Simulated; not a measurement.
# YO6Ba6, r2SCAN: a self-consistent calculation at fixed positions

Program: an electronic-structure code (development build), plane waves with its own PAW datasets. The system is an isolated atom, molecule or cluster in a periodic box.

## Input

Lengths are in Å, energies in eV and positions fractional. Keys for the starting density, mixing and convergence are left out.

```yaml
crystal:
  lattice:
    - [14.84867, 0.0, 0.0]
    - [0.0, 14.84867, 0.0]
    - [0.0, 0.0, 14.84867]
  atoms:
    - { symbol: "Y", position: [0.5, 0.5, 0.5] }
    - { symbol: O, position: [0.5, 0.5, 0.364181] }
    - { symbol: O, position: [0.5, 0.635819, 0.5] }
    - { symbol: O, position: [0.635819, 0.5, 0.5] }
    - { symbol: O, position: [0.5, 0.364181, 0.5] }
    - { symbol: O, position: [0.364181, 0.5, 0.5] }
    - { symbol: O, position: [0.5, 0.5, 0.635819] }
    - { symbol: Ba, position: [0.635819, 0.364181, 0.635819] }
    - { symbol: Ba, position: [0.635819, 0.635819, 0.635819] }
    - { symbol: Ba, position: [0.635819, 0.635819, 0.364181] }
    - { symbol: Ba, position: [0.364181, 0.635819, 0.635819] }
    - { symbol: Ba, position: [0.364181, 0.364181, 0.635819] }
    - { symbol: Ba, position: [0.364181, 0.635819, 0.364181] }
kpoints:
  mp_grid: { grid: [1, 1, 1], shift: [0.0, 0.0, 0.0] }
magnetization:
  spin_polarized: false
scf:
  occupations: { method: methfessel_paxton, width: 0.0177 }
  lower_state_search: "off"
hamiltonian:
  pseudopotentials: { kind: paw }
  xc: r2scan
basis:
  ecutwfc: 500
```

## Result

- Free energy: -43058.8577 eV per cell, -3312.2198 eV per atom (its zero depends on the PAW datasets)
- Energy extrapolated to zero smearing: -43058.8566 eV per cell
- Valence electrons: 107
- k-points at the start of the run: 1
- Spin: not polarised

Electrons near each atom are the smooth valence density's integral over a sphere (radii in Å: Y 1.40, O 0.95, Ba 1.40). The spheres may overlap, only waves up to 11 Å⁻¹ are summed, and the values aren't ionic charges.

| Atom | Electrons |
|---|---|
| Y 1 | 10.20 |
| O 2 | 5.56 |
| O 3 | 5.65 |
| O 4 | 5.62 |
| O 5 | 5.56 |
| O 6 | 5.62 |
| O 7 | 5.65 |
| Ba 8 | 7.30 |
| Ba 9 | 7.30 |
| Ba 10 | 7.30 |
| Ba 11 | 7.30 |
| Ba 12 | 7.30 |
| Ba 13 | 7.30 |

Long-wave Fourier components of the smooth valence density, as its integral over the cell times exp(-iG·r), in electrons:

| h k l | d, Å | Re | Im |
|---|---|---|---|
| 0 0 1 | 14.849 | -79.9 | 13.9 |
| 0 1 0 | 14.849 | -79.9 | 13.9 |
| 1 0 0 | 14.849 | -80.0 | 0.00 |
| 0 1 1 | 10.500 | 70.6 | -17.6 |
| 0 1 -1 | 10.500 | 51.9 | 0.00 |
| 1 0 1 | 10.500 | 61.3 | -8.49 |
| 1 0 -1 | 10.500 | 61.3 | 8.49 |
| 1 1 0 | 10.500 | 61.3 | -8.49 |
| 1 -1 0 | 10.500 | 61.3 | 8.49 |
| 1 1 1 | 8.573 | -53.9 | 10.6 |
| 1 1 -1 | 8.573 | -41.9 | 0.00 |
| 1 -1 1 | 8.573 | -41.9 | 0.00 |
| 1 -1 -1 | 8.573 | -53.9 | -10.6 |
| 0 0 2 | 7.424 | 26.1 | -15.3 |

This state isn't known to be the ground state.
